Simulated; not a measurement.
# Nd2S4Li2, PBE: a self-consistent calculation at fixed positions

Program: an electronic-structure code (development build), plane waves with its own PAW datasets. The cell is a known structure type with other elements put in, at an estimated volume. It was generated, and needn't be a real material.

## Input

Lengths are in Å, energies in eV and positions fractional. Keys for the starting density, mixing and convergence are left out.

```yaml
crystal:
  lattice:
    - [3.80397706, 6.58867885, 0.0]
    - [-1.90198853, 3.29433943, 0.0]
    - [0.0, -2.1962233, 6.42780322]
  atoms:
    - { symbol: Nd, position: [0.0, 0.0, 0.0], spin: 3.0 }
    - { symbol: Nd, position: [0.5, 0.0, 0.0], spin: 3.0 }
    - { symbol: S, position: [0.12858, 0.25716, 0.77148] }
    - { symbol: S, position: [0.62858, 0.25716, 0.77148] }
    - { symbol: S, position: [0.37142, 0.74284, 0.22852] }
    - { symbol: S, position: [0.87142, 0.74284, 0.22852] }
    - { symbol: Li, position: [0.25, 0.5, 0.5] }
    - { symbol: Li, position: [0.75, 0.5, 0.5] }
kpoints:
  mp_grid: { grid: [3, 6, 3], shift: [0.0, 0.0, 0.0] }
magnetization:
  spin_polarized: true
scf:
  occupations: { method: fermi_dirac }
hamiltonian:
  pseudopotentials: { kind: paw }
  xc: pbe
basis:
  ecutwfc: 420
```

## Result

- Free energy: -18692.5514 eV per cell, -2336.5689 eV per atom (its zero depends on the PAW datasets)
- Energy extrapolated to zero smearing: -18692.4906 eV per cell
- Valence electrons: 58
- k-points at the start of the run: 28
- Spin: collinear
- Total spin moment of the cell: about 6.0 μB

Electrons near each atom are the smooth valence density's integral over a sphere (radii in Å: Nd 1.40, S 1.32, Li 1.40). The spheres may overlap, only waves up to 11 Å⁻¹ are summed, and the values aren't ionic charges. The spin moments are the program's own, from other spheres that don't overlap.

| Atom | Electrons | Spin moment, μB |
|---|---|---|
| Nd 1 | 11.78 | 2.94 |
| Nd 2 | 11.78 | 2.94 |
| S 3 | 5.50 | -0.04 |
| S 4 | 5.50 | -0.04 |
| S 5 | 5.50 | -0.04 |
| S 6 | 5.50 | -0.04 |
| Li 7 | 2.44 | 0.00 |
| Li 8 | 2.44 | 0.00 |

Long-wave Fourier components of the smooth valence density, as its integral over the cell times exp(-iG·r), in electrons:

| h k l | d, Å | Re | Im |
|---|---|---|---|
| 0 0 1 | 6.428 | 20.7 | 0.00 |
| 2 0 0 | 3.247 | 10.1 | 0.00 |
| 0 1 0 | 3.247 | 10.1 | 0.00 |
| 2 1 -1 | 3.247 | 10.1 | 0.00 |
| 0 0 2 | 3.214 | 6.48 | 0.00 |
| 2 0 -1 | 3.117 | 6.04 | 0.00 |
| 0 1 -1 | 3.117 | 6.04 | 0.00 |
| 2 1 0 | 3.117 | 6.04 | 0.00 |
| 2 0 1 | 2.720 | 23.7 | 0.00 |
| 0 1 1 | 2.720 | 23.7 | 0.00 |
| 2 1 -2 | 2.720 | 23.7 | 0.00 |
| 0 1 -2 | 2.505 | 5.05 | 0.00 |
| 2 1 1 | 2.505 | 5.05 | 0.00 |
| 2 0 -2 | 2.505 | 5.05 | 0.00 |

This state isn't known to be the ground state. An open f shell has many self-consistent states, and a run often ends in a higher one.
